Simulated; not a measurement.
# LiCl, a composed functional: a self-consistent calculation at fixed positions

Program: an electronic-structure code (development build), plane waves with its own PAW datasets. The cell is strained, with displaced atoms. It was generated, and needn't be a real material.

## Input

Lengths are in Å, energies in eV and positions fractional. Keys for the starting density, mixing and convergence are left out.

```yaml
crystal:
  lattice:
    - [-0.003196, 2.535136, 2.535809]
    - [2.530483, -0.00043, 2.533042]
    - [2.535233, 2.537119, -0.00518]
  atoms:
    - { symbol: Li, position: [0.961243, 0.023807, 0.947386] }
    - { symbol: Cl, position: [0.506111, 0.544187, 0.439701] }
kpoints:
  mp_grid: { grid: [4, 4, 4], shift: [0, 0, 0] }
magnetization:
  spin_polarized: false
scf:
  occupations: { method: fermi_dirac }
hamiltonian:
  pseudopotentials: { kind: paw }
  xc:
    exchange: pbe
    correlation: pbe
    exx: { coeff: 0.328, omega: 0.218 }
basis:
  ecutwfc: 420
```

## Result

The hybrid ran on the mesh above. Its free energy and density were then corrected to a 6×6×6 mesh, by adding the change that a PBE run showed between the two meshes.

- Free energy: -1288.9437 eV per cell, -644.4718 eV per atom (its zero depends on the PAW datasets)
- Valence electrons: 10
- k-points at the start of the run: 36
- Spin: not polarised

Electrons near each atom are the smooth valence density's integral over a sphere (radii in Å: Li 1.40, Cl 1.28). The spheres may overlap, only waves up to 11 Å⁻¹ are summed, and the values aren't ionic charges.

| Atom | Electrons |
|---|---|
| Li 1 | 2.74 |
| Cl 2 | 6.31 |

Long-wave Fourier components of the smooth valence density, as its integral over the cell times exp(-iG·r), in electrons:

| h k l | d, Å | Re | Im |
|---|---|---|---|
| 0 0 1 | 2.933 | -1.49 | -0.69 |
| 1 0 0 | 2.930 | -1.69 | 0.59 |
| 0 1 0 | 2.925 | -1.52 | 0.68 |
| 1 1 1 | 2.925 | -1.79 | 0.56 |
| 1 1 0 | 2.537 | 4.19 | -0.66 |
| 1 0 1 | 2.536 | 3.91 | 1.80 |
| 0 1 1 | 2.534 | 4.29 | 0.57 |
| 1 0 -1 | 1.796 | 2.18 | -0.47 |
| 0 1 -1 | 1.795 | 1.92 | -1.17 |
| 1 1 2 | 1.793 | 1.80 | 1.33 |
| 2 1 1 | 1.793 | 1.95 | 0.89 |
| 1 -1 0 | 1.792 | 2.12 | 0.74 |
| 1 2 1 | 1.790 | 2.17 | 0.20 |
| 1 1 -1 | 1.532 | 1.01 | -0.14 |

This state isn't known to be the ground state.
